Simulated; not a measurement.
# PdRb2Cl6, PBE: a self-consistent calculation at fixed positions

Program: an electronic-structure code (development build), plane waves with its own PAW datasets. The cell matches entry 1010889 of the Crystallography Open Database, at 1.044 times its volume per atom.

## Input

Lengths are in Å, energies in eV and positions fractional. Keys for the starting density, mixing and convergence are left out.

```yaml
crystal:
  lattice:
    - [0.0, 5.066871, 5.066871]
    - [5.066871, 0.0, 5.066871]
    - [5.066871, 5.066871, 0.0]
  atoms:
    - { symbol: Pd, position: [0.0, 0.0, 0.0] }
    - { symbol: Rb, position: [0.25, 0.25, 0.25] }
    - { symbol: Rb, position: [0.75, 0.75, 0.75] }
    - { symbol: Cl, position: [0.76, 0.24, 0.24] }
    - { symbol: Cl, position: [0.24, 0.76, 0.24] }
    - { symbol: Cl, position: [0.24, 0.76, 0.76] }
    - { symbol: Cl, position: [0.76, 0.24, 0.76] }
    - { symbol: Cl, position: [0.24, 0.24, 0.76] }
    - { symbol: Cl, position: [0.76, 0.76, 0.24] }
kpoints:
  mp_grid: { grid: [3, 3, 3], shift: [0.0, 0.0, 0.0] }
magnetization:
  spin_polarized: false
scf:
  occupations: { method: fermi_dirac }
  lower_state_search: "off"
hamiltonian:
  pseudopotentials: { kind: paw }
  xc: pbe
basis:
  ecutwfc: 420
```

## Result

- Free energy: -19995.0188 eV per cell, -2221.6688 eV per atom (its zero depends on the PAW datasets)
- Energy extrapolated to zero smearing: -19995.0155 eV per cell
- Valence electrons: 78
- k-points at the start of the run: 4
- Spin: not polarised

Electrons near each atom are the smooth valence density's integral over a sphere (radii in Å: Pd 1.40, Rb 1.40, Cl 1.28). The spheres may overlap, only waves up to 11 Å⁻¹ are summed, and the values aren't ionic charges.

| Atom | Electrons |
|---|---|
| Pd 1 | 17.15 |
| Rb 2 | 7.44 |
| Rb 3 | 7.44 |
| Cl 4 | 6.14 |
| Cl 5 | 6.14 |
| Cl 6 | 6.14 |
| Cl 7 | 6.14 |
| Cl 8 | 6.14 |
| Cl 9 | 6.14 |

Long-wave Fourier components of the smooth valence density, as its integral over the cell times exp(-iG·r), in electrons:

| h k l | d, Å | Re | Im |
|---|---|---|---|
| 0 1 0 | 5.851 | 17.9 | 0.00 |
| 1 0 0 | 5.851 | 17.9 | 0.00 |
| 1 1 1 | 5.851 | 17.9 | 0.00 |
| 0 0 1 | 5.851 | 17.9 | 0.00 |
| 0 1 1 | 5.067 | 13.0 | 0.00 |
| 1 0 1 | 5.067 | 13.0 | 0.00 |
| 1 1 0 | 5.067 | 13.0 | 0.00 |
| 1 -1 0 | 3.583 | 14.4 | 0.00 |
| 0 1 -1 | 3.583 | 14.4 | 0.00 |
| 1 0 -1 | 3.583 | 14.4 | 0.00 |
| 1 2 1 | 3.583 | 14.4 | 0.00 |
| 2 1 1 | 3.583 | 14.4 | 0.00 |
| 1 1 2 | 3.583 | 14.4 | 0.00 |
| 0 1 2 | 3.055 | 11.2 | 0.00 |

This state isn't known to be the ground state.
